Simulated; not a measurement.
# Be3F6, BLYP: a self-consistent calculation at fixed positions

Program: an electronic-structure code (development build), plane waves with its own PAW datasets. The cell matches entry 1531931 of the Crystallography Open Database, at 1.001 times its volume per atom.

## Input

Lengths are in Å, energies in eV and positions fractional. Keys for the starting density, mixing and convergence are left out.

```yaml
crystal:
  lattice:
    - [2.45076, 4.244836, 0.0]
    - [-2.45076, 4.244836, 0.0]
    - [0.0, 0.0, 5.381669]
  atoms:
    - { symbol: Be, position: [0.5, 0.5, 0.0] }
    - { symbol: Be, position: [0.5, 0.0, 0.33333] }
    - { symbol: Be, position: [0.0, 0.5, 0.66667] }
    - { symbol: F, position: [0.211, 0.211, 0.5] }
    - { symbol: F, position: [0.789, 0.422, 0.83333] }
    - { symbol: F, position: [0.578, 0.211, 0.16667] }
    - { symbol: F, position: [0.789, 0.789, 0.5] }
    - { symbol: F, position: [0.211, 0.578, 0.83333] }
    - { symbol: F, position: [0.422, 0.789, 0.16667] }
kpoints:
  mp_grid: { grid: [4, 4, 4], shift: [0.0, 0.0, 0.0] }
magnetization:
  spin_polarized: false
scf:
  occupations: { method: fermi_dirac }
  lower_state_search: "off"
hamiltonian:
  pseudopotentials: { kind: paw }
  xc: blyp
basis:
  ecutwfc: 420
```

## Result

- Free energy: -5157.9182 eV per cell, -573.1020 eV per atom (its zero depends on the PAW datasets)
- Energy extrapolated to zero smearing: -5157.9182 eV per cell
- Valence electrons: 48
- k-points at the start of the run: 12
- Spin: not polarised

Electrons near each atom are the smooth valence density's integral over a sphere (radii in Å: Be 1.31, F 0.96). The spheres may overlap, only waves up to 11 Å⁻¹ are summed, and the values aren't ionic charges.

| Atom | Electrons |
|---|---|
| Be 1 | 5.62 |
| Be 2 | 5.62 |
| Be 3 | 5.62 |
| F 4 | 6.83 |
| F 5 | 6.83 |
| F 6 | 6.83 |
| F 7 | 6.83 |
| F 8 | 6.83 |
| F 9 | 6.83 |

Long-wave Fourier components of the smooth valence density, as its integral over the cell times exp(-iG·r), in electrons:

| h k l | d, Å | Re | Im |
|---|---|---|---|
| 1 1 0 | 4.245 | -5.77 | 0.00 |
| 0 1 0 | 4.245 | -5.77 | 0.00 |
| 1 0 0 | 4.245 | -5.77 | 0.00 |
| 1 1 1 | 3.333 | 14.1 | 0.00 |
| 1 1 -1 | 3.333 | 14.1 | 0.00 |
| 0 1 1 | 3.333 | -7.05 | -12.2 |
| 0 1 -1 | 3.333 | -7.05 | 12.2 |
| 1 0 1 | 3.333 | -7.05 | 12.2 |
| 1 0 -1 | 3.333 | -7.05 | -12.2 |
| 1 2 0 | 2.451 | -3.45 | 0.00 |
| 1 -1 0 | 2.451 | -3.45 | 0.00 |
| 2 1 0 | 2.451 | -3.45 | 0.00 |
| 0 1 2 | 2.273 | 4.98 | -8.63 |
| 0 1 -2 | 2.273 | 4.98 | 8.63 |

This state isn't known to be the ground state.
